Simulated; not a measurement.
# Br6SnCs2, r2SCAN: a self-consistent calculation at fixed positions

Program: an electronic-structure code (development build), plane waves with its own PAW datasets. The cell is a known structure type with other elements put in, at an estimated volume. It was generated, and needn't be a real material.

## Input

Lengths are in Å, energies in eV and positions fractional. Keys for the starting density, mixing and convergence are left out.

```yaml
crystal:
  lattice:
    - [0.0, 5.394736, 5.394736]
    - [5.394736, 0.0, 5.394736]
    - [5.394736, 5.394736, 0.0]
  atoms:
    - { symbol: Br, position: [0.74535, 0.25465, 0.25465] }
    - { symbol: Br, position: [0.25465, 0.74535, 0.25465] }
    - { symbol: Br, position: [0.25465, 0.74535, 0.74535] }
    - { symbol: Br, position: [0.74535, 0.25465, 0.74535] }
    - { symbol: Br, position: [0.25465, 0.25465, 0.74535] }
    - { symbol: Br, position: [0.74535, 0.74535, 0.25465] }
    - { symbol: Sn, position: [0.5, 0.5, 0.5] }
    - { symbol: Cs, position: [0.25, 0.25, 0.25] }
    - { symbol: Cs, position: [0.75, 0.75, 0.75] }
kpoints:
  mp_grid: { grid: [3, 3, 3], shift: [0.0, 0.0, 0.0] }
magnetization:
  spin_polarized: false
scf:
  occupations: { method: fermi_dirac }
  lower_state_search: "off"
hamiltonian:
  pseudopotentials: { kind: paw }
  xc: r2scan
basis:
  ecutwfc: 500
```

## Result

- Free energy: -34180.6229 eV per cell, -3797.8470 eV per atom (its zero depends on the PAW datasets)
- Energy extrapolated to zero smearing: -34180.6228 eV per cell
- Valence electrons: 74
- k-points at the start of the run: 4
- Spin: not polarised

Electrons near each atom are the smooth valence density's integral over a sphere (radii in Å: Br 1.40, Sn 1.40, Cs 1.40). The spheres may overlap, only waves up to 11 Å⁻¹ are summed, and the values aren't ionic charges.

| Atom | Electrons |
|---|---|
| Br 1 | 6.09 |
| Br 2 | 6.09 |
| Br 3 | 6.09 |
| Br 4 | 6.09 |
| Br 5 | 6.09 |
| Br 6 | 6.09 |
| Sn 7 | 12.07 |
| Cs 8 | 6.68 |
| Cs 9 | 6.68 |

Long-wave Fourier components of the smooth valence density, as its integral over the cell times exp(-iG·r), in electrons:

| h k l | d, Å | Re | Im |
|---|---|---|---|
| 0 0 1 | 6.229 | -12.9 | 0.00 |
| 0 1 0 | 6.229 | -12.9 | 0.00 |
| 1 0 0 | 6.229 | -12.9 | 0.00 |
| 1 1 1 | 6.229 | -12.9 | 0.00 |
| 0 1 1 | 5.395 | 9.75 | 0.00 |
| 1 0 1 | 5.395 | 9.75 | 0.00 |
| 1 1 0 | 5.395 | 9.75 | 0.00 |
| 0 1 -1 | 3.815 | 10.0 | 0.00 |
| 1 0 -1 | 3.815 | 10.0 | 0.00 |
| 1 1 2 | 3.815 | 10.0 | 0.00 |
| 1 2 1 | 3.815 | 10.0 | 0.00 |
| 1 -1 0 | 3.815 | 10.0 | 0.00 |
| 2 1 1 | 3.815 | 10.0 | 0.00 |
| 1 1 -1 | 3.253 | -8.35 | 0.00 |

This state isn't known to be the ground state.
